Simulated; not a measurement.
# Au6Ga6Mg6Cu5Zr10, r2SCAN: a self-consistent calculation at fixed positions

Program: an electronic-structure code (development build), plane waves with its own PAW datasets. The cell is a stack of two films. It was generated, and needn't be a real material.

## Input

Lengths are in Å, energies in eV and positions fractional. Keys for the starting density, mixing and convergence are left out.

```yaml
crystal:
  lattice:
    - [3.314416, 0.00543, 0.011068]
    - [0.820186, 6.707646, 0.054834]
    - [0.096528, 0.227357, 29.508866]
  atoms:
    - { symbol: Au, position: [0.23846, 0.03565, 0.040234] }
    - { symbol: Au, position: [0.217539, 0.530799, 0.290172] }
    - { symbol: Au, position: [0.714069, 0.540104, 0.118955] }
    - { symbol: Au, position: [0.708505, 0.025122, 0.376567] }
    - { symbol: Au, position: [0.726143, 0.040688, 0.201107] }
    - { symbol: Au, position: [0.757785, 0.530124, 0.462569] }
    - { symbol: Ga, position: [0.744383, 0.905432, 0.106016] }
    - { symbol: Ga, position: [0.707104, 0.38607, 0.366053] }
    - { symbol: Ga, position: [0.771523, 0.370413, 0.218503] }
    - { symbol: Ga, position: [0.712321, 0.902362, 0.470589] }
    - { symbol: Ga, position: [0.666203, 0.301298, 0.03837] }
    - { symbol: Ga, position: [0.761195, 0.817839, 0.290169] }
    - { symbol: Mg, position: [0.208192, 0.710364, 0.187992] }
    - { symbol: Mg, position: [0.175309, 0.200169, 0.446904] }
    - { symbol: Mg, position: [0.232764, 0.213805, 0.133697] }
    - { symbol: Mg, position: [0.154442, 0.745829, 0.388998] }
    - { symbol: Mg, position: [0.187563, 0.684249, 0.034428] }
    - { symbol: Mg, position: [0.228166, 0.154214, 0.286105] }
    - { symbol: Cu, position: [0.564645, 0.14072, 0.595368] }
    - { symbol: Cu, position: [0.568896, 0.974772, 0.682802] }
    - { symbol: Cu, position: [0.702675, 0.82012, 0.776361] }
    - { symbol: Cu, position: [0.806011, 0.662961, 0.877568] }
    - { symbol: Cu, position: [0.841886, 0.531485, 0.96241] }
    - { symbol: Zr, position: [0.886774, 0.486617, 0.564614] }
    - { symbol: Zr, position: [0.920561, 0.33831, 0.651778] }
    - { symbol: Zr, position: [0.035203, 0.219311, 0.745742] }
    - { symbol: Zr, position: [0.124398, 0.021269, 0.838269] }
    - { symbol: Zr, position: [0.198025, 0.889499, 0.936771] }
    - { symbol: Zr, position: [0.18942, 0.918301, 0.531751] }
    - { symbol: Zr, position: [0.272186, 0.738718, 0.627807] }
    - { symbol: Zr, position: [0.396795, 0.59509, 0.713523] }
    - { symbol: Zr, position: [0.390323, 0.479156, 0.809082] }
    - { symbol: Zr, position: [0.507744, 0.316781, 0.900767] }
kpoints:
  mp_grid: { grid: [6, 3, 1], shift: [0.5, 0.0, 0.5] }
magnetization:
  spin_polarized: false
scf:
  occupations: { method: fermi_dirac }
  lower_state_search: "off"
hamiltonian:
  pseudopotentials: { kind: paw }
  xc: r2scan
basis:
  ecutwfc: 500
```

## Result

- Free energy: -188386.5330 eV per cell, -5708.6828 eV per atom (its zero depends on the PAW datasets)
- Energy extrapolated to zero smearing: -188386.1964 eV per cell
- Valence electrons: 467
- k-points at the start of the run: 9
- Spin: not polarised

Electrons near each atom are the smooth valence density's integral over a sphere (radii in Å: Au 1.40, Ga 1.40, Mg 1.40, Cu 1.40, Zr 1.40). The spheres may overlap, only waves up to 11 Å⁻¹ are summed, and the values aren't ionic charges.

| Atom | Electrons |
|---|---|
| Au 1 | 18.11 |
| Au 2 | 17.98 |
| Au 3 | 17.94 |
| Au 4 | 18.05 |
| Au 5 | 18.01 |
| Au 6 | 17.90 |
| Ga 7 | 12.13 |
| Ga 8 | 11.97 |
| Ga 9 | 12.15 |
| Ga 10 | 12.50 |
| Ga 11 | 12.10 |
| Ga 12 | 12.13 |
| Mg 13 | 8.92 |
| Mg 14 | 9.07 |
| Mg 15 | 9.02 |
| Mg 16 | 9.19 |
| Mg 17 | 9.08 |
| Mg 18 | 8.96 |
| Cu 19 | 18.56 |
| Cu 20 | 18.51 |
| Cu 21 | 18.50 |
| Cu 22 | 18.60 |
| Cu 23 | 18.46 |
| Zr 24 | 9.99 |
| Zr 25 | 10.20 |
| Zr 26 | 10.05 |
| Zr 27 | 9.93 |
| Zr 28 | 9.83 |
| Zr 29 | 10.11 |
| Zr 30 | 10.15 |
| Zr 31 | 10.18 |
| Zr 32 | 10.04 |
| Zr 33 | 9.96 |

Long-wave Fourier components of the smooth valence density, as its integral over the cell times exp(-iG·r), in electrons:

| h k l | d, Å | Re | Im |
|---|---|---|---|
| 0 0 1 | 29.506 | 5.05 | -12.1 |
| 0 0 2 | 14.753 | -9.06 | -4.59 |
| 0 0 3 | 9.835 | 8.76 | -11.4 |
| 0 0 4 | 7.376 | -13.2 | 3.64 |
| 0 1 0 | 6.706 | 6.97 | 17.7 |
| 0 1 1 | 6.561 | -34.6 | 14.2 |
| 0 1 -1 | 6.517 | -3.55 | 6.32 |
| 0 1 2 | 6.141 | -30.6 | -26.8 |
| 0 1 -2 | 6.069 | 15.7 | 21.5 |
| 0 0 5 | 5.901 | -0.49 | -19.6 |
| 0 1 3 | 5.581 | 10.2 | -36.3 |
| 0 1 -3 | 5.501 | -2.70 | 7.26 |
| 0 1 4 | 5.000 | -6.16 | 1.91 |
| 0 1 -4 | 4.924 | -2.00 | 14.7 |

This state isn't known to be the ground state.
